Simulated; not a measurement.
# YNb6Sn6Si, r2SCAN: a self-consistent calculation at fixed positions

Program: an electronic-structure code (development build), plane waves with its own PAW datasets. The cell is a crystal's, with a point defect. It was generated, and needn't be a real material.

## Input

Lengths are in Å, energies in eV and positions fractional. Keys for the starting density, mixing and convergence are left out.

```yaml
crystal:
  lattice:
    - [2.991402, 5.062984, -0.044055]
    - [-2.883203, 5.000515, 0.039957]
    - [-0.138811, -0.00391, 9.717227]
  atoms:
    - { symbol: "Y", position: [0.981401, 0.979797, 0.499498] }
    - { symbol: Nb, position: [0.503196, 0.491975, 0.251017] }
    - { symbol: Nb, position: [0.502532, 0.008028, 0.248274] }
    - { symbol: Nb, position: [0.010167, 0.484811, 0.250561] }
    - { symbol: Nb, position: [0.98422, 0.49374, 0.763517] }
    - { symbol: Nb, position: [0.512995, 0.001169, 0.739375] }
    - { symbol: Nb, position: [0.499798, 0.520534, 0.744531] }
    - { symbol: Sn, position: [0.013867, 0.993974, 0.169155] }
    - { symbol: Sn, position: [0.986996, 0.986771, 0.850597] }
    - { symbol: Sn, position: [0.660076, 0.665973, 0.988388] }
    - { symbol: Sn, position: [0.327531, 0.31987, 0.997431] }
    - { symbol: Sn, position: [0.662709, 0.656689, 0.499335] }
    - { symbol: Sn, position: [0.322053, 0.32652, 0.498726] }
    - { symbol: Si, position: [0.006281, 0.269758, 0.980017] }
kpoints:
  mp_grid: { grid: [4, 4, 2], shift: [0.0, 0.5, 0.5] }
magnetization:
  spin_polarized: false
scf:
  occupations: { method: fermi_dirac, width: 0.0145 }
  lower_state_search: "off"
hamiltonian:
  pseudopotentials: { kind: paw }
  xc: r2scan
basis:
  ecutwfc: 500
```

## Result

- Free energy: -68108.6842 eV per cell, -4864.9060 eV per atom (its zero depends on the PAW datasets)
- Energy extrapolated to zero smearing: -68108.6808 eV per cell
- Valence electrons: 177
- k-points at the start of the run: 16
- Spin: not polarised

Electrons near each atom are the smooth valence density's integral over a sphere (radii in Å: Y 1.40, Nb 1.40, Sn 1.40, Si 1.40). The spheres may overlap, only waves up to 11 Å⁻¹ are summed, and the values aren't ionic charges.

| Atom | Electrons |
|---|---|
| Y 1 | 8.75 |
| Nb 2 | 11.32 |
| Nb 3 | 11.34 |
| Nb 4 | 11.34 |
| Nb 5 | 11.54 |
| Nb 6 | 11.36 |
| Nb 7 | 11.36 |
| Sn 8 | 12.50 |
| Sn 9 | 12.65 |
| Sn 10 | 12.70 |
| Sn 11 | 12.81 |
| Sn 12 | 12.45 |
| Sn 13 | 12.45 |
| Si 14 | 5.04 |

Long-wave Fourier components of the smooth valence density, as its integral over the cell times exp(-iG·r), in electrons:

| h k l | d, Å | Re | Im |
|---|---|---|---|
| 0 0 1 | 9.714 | 7.34 | 0.47 |
| 1 0 0 | 5.119 | -9.42 | 1.39 |
| 1 1 0 | 5.031 | -13.8 | -2.56 |
| 0 1 0 | 5.025 | -11.9 | -2.38 |
| 0 0 2 | 4.857 | -14.2 | 3.75 |
| 1 0 -1 | 4.577 | 11.7 | 0.02 |
| 0 1 1 | 4.508 | 0.45 | -3.63 |
| 1 0 1 | 4.483 | 3.50 | -1.71 |
| 1 1 -1 | 4.468 | 1.33 | -2.00 |
| 1 1 1 | 4.467 | 4.05 | -4.45 |
| 0 1 -1 | 4.420 | 7.07 | -1.25 |
| 1 0 -2 | 3.568 | 0.19 | -4.89 |
| 0 1 2 | 3.535 | -4.66 | -3.57 |
| 1 1 -2 | 3.495 | -5.14 | -0.34 |

This state isn't known to be the ground state.
